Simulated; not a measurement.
# NiClO2, a composed functional: a self-consistent calculation at fixed positions

Program: an electronic-structure code (development build), plane waves with its own PAW datasets. The cell is a known structure type with other elements put in, at an estimated volume. It was generated, and needn't be a real material.

## Input

Lengths are in Å, energies in eV and positions fractional. Keys for the starting density, mixing and convergence are left out.

```yaml
crystal:
  lattice:
    - [3.041592, 0.0, 0.0]
    - [-1.520796, 2.634098, 0.0]
    - [0.0, -1.756062, 6.337079]
  atoms:
    - { symbol: Ni, position: [0.5, 0.0, 0.5] }
    - { symbol: Cl, position: [0.0, 0.0, 0.0] }
    - { symbol: O, position: [0.1155, 0.231, 0.3465] }
    - { symbol: O, position: [0.8845, 0.769, 0.6535] }
kpoints:
  mp_grid: { grid: [7, 7, 3], shift: [0.0, 0.5, 0.5] }
magnetization:
  spin_polarized: false
scf:
  occupations: { method: gaussian, width: 0.0424 }
  lower_state_search: "off"
hamiltonian:
  pseudopotentials: { kind: paw }
  xc: { exchange: { b88: 0.55, rpw86: 0.45 }, correlation: lyp }
basis:
  ecutwfc: 420
```

## Result

- Free energy: -8085.8915 eV per cell, -2021.4729 eV per atom (its zero depends on the PAW datasets)
- Energy extrapolated to zero smearing: -8085.8904 eV per cell
- Valence electrons: 37
- k-points at the start of the run: 44
- Spin: not polarised

Electrons near each atom are the smooth valence density's integral over a sphere (radii in Å: Ni 1.38, Cl 1.28, O 0.95). The spheres may overlap, only waves up to 11 Å⁻¹ are summed, and the values aren't ionic charges.

| Atom | Electrons |
|---|---|
| Ni 1 | 17.99 |
| Cl 2 | 5.97 |
| O 3 | 5.52 |
| O 4 | 5.52 |

Long-wave Fourier components of the smooth valence density, as its integral over the cell times exp(-iG·r), in electrons:

| h k l | d, Å | Re | Im |
|---|---|---|---|
| 0 0 1 | 6.337 | -17.0 | 0.00 |
| 0 0 2 | 3.168 | 14.4 | 0.00 |
| 1 0 0 | 2.609 | -4.00 | 0.00 |
| 1 -1 0 | 2.609 | -4.00 | 0.00 |
| 0 1 -1 | 2.609 | -4.00 | 0.00 |
| 1 0 -1 | 2.538 | 15.7 | 0.00 |
| 1 -1 1 | 2.538 | 15.7 | 0.00 |
| 0 1 0 | 2.538 | 15.8 | 0.00 |
| 1 0 1 | 2.304 | 6.84 | 0.00 |
| 1 -1 -1 | 2.304 | 6.84 | 0.00 |
| 0 1 -2 | 2.304 | 6.84 | 0.00 |
| 0 1 1 | 2.165 | -15.1 | 0.00 |
| 1 0 -2 | 2.165 | -15.2 | 0.00 |
| 1 -1 2 | 2.165 | -15.2 | 0.00 |

This state isn't known to be the ground state.
